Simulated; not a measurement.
# Cr4Si2O8, PBE +U: a self-consistent calculation at fixed positions

Program: an electronic-structure code (development build), plane waves with its own PAW datasets. The cell is strained, with displaced atoms. It was generated, and needn't be a real material.

## Input

Lengths are in Å, energies in eV and positions fractional. Keys for the starting density, mixing and convergence are left out.

```yaml
crystal:
  lattice:
    - [-2.827608, 0.043352, 4.785499]
    - [2.82688, 0.086706, 4.785066]
    - [2.8697, 5.661676, 0.075535]
  atoms:
    - { symbol: Cr, position: [0.482278, 0.480407, 0.256725], spin: 3.0 }
    - { symbol: Cr, position: [0.768093, 0.771213, 0.246099], spin: -3.0 }
    - { symbol: Cr, position: [0.520703, 0.520587, 0.751139], spin: 3.0 }
    - { symbol: Cr, position: [0.231164, 0.23129, 0.744205], spin: -3.0 }
    - { symbol: Si, position: [0.128079, 0.123283, 0.248193] }
    - { symbol: Si, position: [0.877987, 0.868981, 0.754218] }
    - { symbol: O, position: [0.325581, 0.136767, 0.090801] }
    - { symbol: O, position: [0.143981, 0.315607, 0.408066] }
    - { symbol: O, position: [0.262825, 0.778295, 0.40557] }
    - { symbol: O, position: [0.773389, 0.264247, 0.097251] }
    - { symbol: O, position: [0.674004, 0.85975, 0.898784] }
    - { symbol: O, position: [0.86513, 0.675107, 0.599822] }
    - { symbol: O, position: [0.739967, 0.218943, 0.60203] }
    - { symbol: O, position: [0.221874, 0.736224, 0.898228] }
kpoints:
  mp_grid: { grid: [4, 4, 3], shift: [0.5, 0.5, 0.5] }
magnetization:
  spin_polarized: true
scf:
  occupations: { method: fermi_dirac, width: 0.0421 }
hamiltonian:
  pseudopotentials: { kind: paw }
  xc: pbe
  hubbard:
    projectors: all-electron-ortho-atomic
    sites: [{ species: Cr, l: d, u_eff: 1.94 }]
total_charge: 2
basis:
  ecutwfc: 420
```

## Result

- Free energy: -19345.8659 eV per cell, -1381.8476 eV per atom (its zero depends on the PAW datasets)
- Energy extrapolated to zero smearing: -19345.8658 eV per cell
- Valence electrons: 110
- k-points at the start of the run: 24
- Spin: collinear
- Total spin moment of the cell: about -14.0 μB

Electrons near each atom are the smooth valence density's integral over a sphere (radii in Å: Cr 1.40, Si 1.40, O 0.95). The spheres may overlap, only waves up to 11 Å⁻¹ are summed, and the values aren't ionic charges. The spin moments are the program's own, from other spheres that don't overlap.

| Atom | Electrons | Spin moment, μB |
|---|---|---|
| Cr 1 | 13.05 | -2.79 |
| Cr 2 | 13.08 | -2.80 |
| Cr 3 | 13.13 | -2.77 |
| Cr 4 | 13.23 | -2.71 |
| Si 5 | 6.92 | 0.00 |
| Si 6 | 7.33 | 0.00 |
| O 7 | 5.80 | 0.01 |
| O 8 | 5.79 | 0.02 |
| O 9 | 5.84 | 0.01 |
| O 10 | 5.79 | 0.02 |
| O 11 | 5.83 | 0.01 |
| O 12 | 5.80 | 0.02 |
| O 13 | 5.83 | 0.02 |
| O 14 | 5.82 | 0.02 |

Long-wave Fourier components of the smooth valence density, as its integral over the cell times exp(-iG·r), in electrons:

| h k l | d, Å | Re | Im |
|---|---|---|---|
| 0 0 1 | 5.638 | -0.54 | 0.91 |
| 1 1 0 | 4.784 | -0.15 | -0.14 |
| 0 1 1 | 4.513 | 13.8 | 0.40 |
| 1 0 0 | 4.471 | -14.0 | -0.01 |
| 1 0 -1 | 4.469 | -13.9 | 0.68 |
| 0 1 0 | 4.425 | -13.3 | 0.09 |
| 1 1 1 | 3.697 | 0.98 | -0.22 |
| 1 1 -1 | 3.600 | -1.69 | 0.36 |
| 0 1 2 | 3.014 | -0.25 | -1.51 |
| 1 0 1 | 2.976 | 0.22 | 1.24 |
| 1 0 -2 | 2.974 | -0.03 | 0.12 |
| 0 1 -1 | 2.937 | 0.20 | 0.75 |
| 1 -1 -1 | 2.827 | -0.42 | -0.02 |
| 0 0 2 | 2.819 | -25.2 | -0.18 |

This state isn't known to be the ground state.
